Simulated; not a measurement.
# F6Rb3In, PBE: a self-consistent calculation at fixed positions

Program: an electronic-structure code (development build), plane waves with its own PAW datasets. The cell is a known structure type with other elements put in, then strained and with its atoms displaced. It was generated, and needn't be a real material.

## Input

Lengths are in Å, energies in eV and positions fractional. Keys for the starting density, mixing and convergence are left out.

```yaml
crystal:
  lattice:
    - [-0.024641, 4.651376, 4.701147]
    - [4.658511, -0.007548, 4.684054]
    - [4.661021, 4.636793, -0.010058]
  atoms:
    - { symbol: F, position: [0.77325, 0.220123, 0.255312] }
    - { symbol: F, position: [0.214592, 0.753683, 0.25732] }
    - { symbol: F, position: [0.222673, 0.767947, 0.785785] }
    - { symbol: F, position: [0.765059, 0.220907, 0.772354] }
    - { symbol: F, position: [0.224629, 0.235178, 0.768944] }
    - { symbol: F, position: [0.762802, 0.766764, 0.259732] }
    - { symbol: Rb, position: [0.514394, 0.497021, 0.507008] }
    - { symbol: Rb, position: [0.252898, 0.227263, 0.26695] }
    - { symbol: Rb, position: [0.758365, 0.735483, 0.738003] }
    - { symbol: In, position: [0.990107, 0.965922, 0.035154] }
kpoints:
  mp_grid: { grid: [4, 4, 4], shift: [0.5, 0.0, 0.0] }
magnetization:
  spin_polarized: false
scf:
  occupations: { method: gaussian, width: 0.0504 }
  lower_state_search: "off"
hamiltonian:
  pseudopotentials: { kind: paw }
  xc: pbe
basis:
  ecutwfc: 420
```

## Result

- Free energy: -20259.5184 eV per cell, -2025.9518 eV per atom (its zero depends on the PAW datasets)
- Energy extrapolated to zero smearing: -20259.5184 eV per cell
- Valence electrons: 82
- k-points at the start of the run: 32
- Spin: not polarised

Electrons near each atom are the smooth valence density's integral over a sphere (radii in Å: F 0.96, Rb 1.40, In 1.40). The spheres may overlap, only waves up to 11 Å⁻¹ are summed, and the values aren't ionic charges.

| Atom | Electrons |
|---|---|
| F 1 | 6.67 |
| F 2 | 6.70 |
| F 3 | 6.69 |
| F 4 | 6.67 |
| F 5 | 6.65 |
| F 6 | 6.73 |
| Rb 7 | 7.60 |
| Rb 8 | 7.42 |
| Rb 9 | 7.43 |
| In 10 | 11.49 |

Long-wave Fourier components of the smooth valence density, as its integral over the cell times exp(-iG·r), in electrons:

| h k l | d, Å | Re | Im |
|---|---|---|---|
| 1 0 0 | 5.417 | 9.60 | 1.44 |
| 0 0 1 | 5.394 | 4.34 | -2.11 |
| 0 1 0 | 5.391 | 8.34 | 2.17 |
| 1 1 1 | 5.379 | 9.24 | 1.16 |
| 1 1 0 | 4.698 | 16.5 | 3.28 |
| 0 1 1 | 4.672 | 17.1 | -1.76 |
| 1 0 1 | 4.648 | 16.6 | -3.52 |
| 1 0 -1 | 3.322 | 10.7 | 0.57 |
| 2 1 1 | 3.306 | 11.3 | -1.60 |
| 1 2 1 | 3.303 | 10.8 | 6.06 |
| 1 -1 0 | 3.303 | 11.2 | -2.15 |
| 0 1 -1 | 3.301 | 9.83 | 3.86 |
| 1 1 2 | 3.287 | 10.4 | -0.42 |
| 2 1 0 | 2.836 | 2.87 | 3.32 |

This state isn't known to be the ground state.
